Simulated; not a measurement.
# P2Na2, a composed functional: a self-consistent calculation at fixed positions

Program: an electronic-structure code (development build), plane waves with its own PAW datasets. The cell is a known structure type with other elements put in, then strained and with its atoms displaced. It was generated, and needn't be a real material.

## Input

Lengths are in Å, energies in eV and positions fractional. Keys for the starting density, mixing and convergence are left out.

```yaml
crystal:
  lattice:
    - [-2.330353, 3.084108, 3.470683]
    - [4.66323, 0.00146, 0.000399]
    - [2.332284, 3.085104, -3.470271]
  atoms:
    - { symbol: P, position: [0.153714, 0.017565, 0.117841] }
    - { symbol: P, position: [0.883896, 0.035289, 0.860384] }
    - { symbol: Na, position: [0.699741, 0.215058, 0.271273] }
    - { symbol: Na, position: [0.273866, 0.789202, 0.71578] }
kpoints:
  mp_grid: { grid: [4, 5, 4], shift: [0.0, 0.0, 0.0] }
magnetization:
  spin_polarized: false
scf:
  occupations: { method: cold, width: 0.0877 }
  lower_state_search: "off"
hamiltonian:
  pseudopotentials: { kind: paw }
  xc: { exchange: r2scan, correlation: pbesol }
basis:
  ecutwfc: 500
```

## Result

- Free energy: -4501.6419 eV per cell, -1125.4105 eV per atom (its zero depends on the PAW datasets)
- Energy extrapolated to zero smearing: -4501.6412 eV per cell
- Valence electrons: 28
- k-points at the start of the run: 42
- Spin: not polarised

Electrons near each atom are the smooth valence density's integral over a sphere (radii in Å: P 1.39, Na 1.40). The spheres may overlap, only waves up to 11 Å⁻¹ are summed, and the values aren't ionic charges.

| Atom | Electrons |
|---|---|
| P 1 | 5.36 |
| P 2 | 5.33 |
| Na 3 | 8.31 |
| Na 4 | 8.27 |

Long-wave Fourier components of the smooth valence density, as its integral over the cell times exp(-iG·r), in electrons:

| h k l | d, Å | Re | Im |
|---|---|---|---|
| 1 0 0 | 4.612 | 0.84 | -0.83 |
| 0 0 1 | 4.611 | 1.93 | 0.21 |
| 0 1 0 | 3.871 | 8.85 | -0.98 |
| 1 -1 -1 | 3.870 | 8.10 | 0.02 |
| 0 1 1 | 3.721 | -10.4 | -0.78 |
| 1 -1 0 | 3.719 | -11.0 | -1.22 |
| 1 0 -1 | 3.471 | -8.21 | -1.44 |
| 1 0 1 | 3.085 | 12.7 | 1.68 |
| 1 1 0 | 2.538 | 12.6 | 0.29 |
| 1 -1 -2 | 2.538 | 13.4 | 0.02 |
| 0 1 -1 | 2.537 | 12.9 | -0.97 |
| 2 -1 -1 | 2.537 | 12.7 | 1.36 |
| 1 1 1 | 2.413 | 3.49 | 0.37 |
| 0 1 2 | 2.413 | 1.51 | 0.08 |

This state isn't known to be the ground state.
